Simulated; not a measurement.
# F6AgSb, r2SCAN50: a self-consistent calculation at fixed positions

Program: an electronic-structure code (development build), plane waves with its own PAW datasets. The cell is a known structure type with other elements put in, at an estimated volume. It was generated, and needn't be a real material.

## Input

Lengths are in Å, energies in eV and positions fractional. Keys for the starting density, mixing and convergence are left out.

```yaml
crystal:
  lattice:
    - [5.195737, 0.0, 0.0]
    - [-2.525034, 4.596809, 0.0]
    - [0.068701, -2.74139, 4.909053]
  atoms:
    - { symbol: F, position: [0.2508, 0.8537, 0.7367] }
    - { symbol: F, position: [0.7492, 0.1463, 0.2633] }
    - { symbol: F, position: [0.5758, 0.4399, 0.7232] }
    - { symbol: F, position: [0.4242, 0.5601, 0.2768] }
    - { symbol: F, position: [0.8644, 0.1243, 0.7376] }
    - { symbol: F, position: [0.1356, 0.8757, 0.2624] }
    - { symbol: Ag, position: [0.0, 0.0, 0.0] }
    - { symbol: Sb, position: [0.5, 0.0, 0.5] }
kpoints:
  mp_grid: { grid: [3, 3, 2], shift: [0, 0, 0] }
magnetization:
  spin_polarized: false
scf:
  occupations: { method: methfessel_paxton, width: 0.0101 }
hamiltonian:
  pseudopotentials: { kind: paw }
  xc: r2scan50
basis:
  ecutwfc: 500
```

## Result

The hybrid ran on the mesh above. Its free energy and density were then corrected to a 4×5×4 mesh, by adding the change that an r2SCAN run showed between the two meshes.

- Free energy: -18954.2395 eV per cell, -2369.2799 eV per atom (its zero depends on the PAW datasets)
- Valence electrons: 76
- k-points at the start of the run: 10
- Spin: not polarised

Electrons near each atom are the smooth valence density's integral over a sphere (radii in Å: F 0.96, Ag 1.40, Sb 1.40). The spheres may overlap, only waves up to 11 Å⁻¹ are summed, and the values aren't ionic charges.

| Atom | Electrons |
|---|---|
| F 1 | 6.80 |
| F 2 | 6.80 |
| F 3 | 6.79 |
| F 4 | 6.79 |
| F 5 | 6.80 |
| F 6 | 6.80 |
| Ag 7 | 18.24 |
| Sb 8 | 13.61 |

Long-wave Fourier components of the smooth valence density, as the integral over the cell of the density times exp(-iG·r), in electrons:

| h k l | d, Å | Re | Im |
|---|---|---|---|
| 0 0 1 | 4.909 | 0.43 | 0.00 |
| 1 0 0 | 4.411 | 1.70 | 0.00 |
| 1 -1 0 | 4.312 | 2.12 | 0.00 |
| 0 1 -1 | 4.300 | 1.86 | 0.00 |
| 0 1 0 | 4.013 | 29.9 | 0.00 |
| 1 -1 1 | 3.814 | 28.4 | 0.00 |
| 1 0 -1 | 3.781 | 28.2 | 0.00 |
| 1 0 1 | 2.938 | 19.8 | 0.00 |
| 1 -1 -1 | 2.865 | 16.5 | 0.00 |
| 0 1 -2 | 2.783 | 16.8 | 0.00 |
| 1 1 -1 | 2.652 | 9.79 | 0.00 |
| 1 -2 1 | 2.619 | 2.38 | 0.00 |
| 2 -1 0 | 2.597 | 2.74 | 0.00 |
| 0 1 1 | 2.556 | 6.94 | 0.00 |

This state isn't known to be the ground state.
